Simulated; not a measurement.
# KGdS2, HSE06: a self-consistent calculation at fixed positions

Program: an electronic-structure code (development build), plane waves with its own PAW datasets. The cell is a known structure type with other elements put in, at an estimated volume. It was generated, and needn't be a real material.

## Input

Lengths are in Å, energies in eV and positions fractional. Keys for the starting density, mixing and convergence are left out.

```yaml
crystal:
  lattice:
    - [1.99471583, 3.45494607, 0.0]
    - [-1.99471583, 3.45494607, 0.0]
    - [0.0, -2.30329705, 7.30474098]
  atoms:
    - { symbol: K, position: [0.0, 0.0, 0.0] }
    - { symbol: Gd, position: [0.5, 0.5, 0.5], spin: 7.0 }
    - { symbol: S, position: [0.23376, 0.23376, 0.70128] }
    - { symbol: S, position: [0.76624, 0.76624, 0.29872] }
kpoints:
  mp_grid: { grid: [3, 3, 2], shift: [0, 0, 0] }
magnetization:
  spin_polarized: true
scf:
  occupations: { method: cold, width: 0.0946 }
hamiltonian:
  pseudopotentials: { kind: paw }
  xc: hse06
basis:
  ecutwfc: 420
```

## Result

The hybrid ran on the mesh above. Its free energy and density were then corrected to a 5×5×3 mesh, by adding the change that a PBE run showed between the two meshes.

- Free energy: -12686.7350 eV per cell, -3171.6837 eV per atom (its zero depends on the PAW datasets)
- Valence electrons: 39
- k-points at the start of the run: 8
- Spin: collinear
- Total spin moment of the cell: about 7.0 μB

Electrons near each atom are the smooth valence density's integral over a sphere (radii in Å: K 1.40, Gd 1.40, S 1.32). The spheres may overlap, only waves up to 11 Å⁻¹ are summed, and the values aren't ionic charges. The spin moments are the program's own, from other spheres that don't overlap.

| Atom | Electrons | Spin moment, μB |
|---|---|---|
| K 1 | 7.86 | 0.00 |
| Gd 2 | 15.67 | 6.97 |
| S 3 | 5.46 | -0.03 |
| S 4 | 5.46 | -0.03 |

Long-wave Fourier components of the smooth valence density, as its integral over the cell times exp(-iG·r), in electrons:

| h k l | d, Å | Re | Im |
|---|---|---|---|
| 0 0 1 | 7.305 | -11.3 | 0.00 |
| 0 0 2 | 3.652 | 12.0 | 0.00 |
| 0 1 0 | 3.413 | -5.11 | 0.00 |
| 1 0 0 | 3.413 | -5.11 | 0.00 |
| 1 1 -1 | 3.413 | -5.11 | 0.00 |
| 0 1 -1 | 3.295 | 10.5 | 0.00 |
| 1 0 -1 | 3.295 | 10.5 | 0.00 |
| 1 1 0 | 3.295 | 10.5 | 0.00 |
| 0 1 1 | 2.922 | 19.8 | 0.00 |
| 1 0 1 | 2.922 | 19.8 | 0.00 |
| 1 1 -2 | 2.922 | 19.8 | 0.00 |
| 0 1 -2 | 2.713 | -2.72 | 0.00 |
| 1 0 -2 | 2.713 | -2.72 | 0.00 |
| 1 1 1 | 2.713 | -2.72 | 0.00 |

This state isn't known to be the ground state.
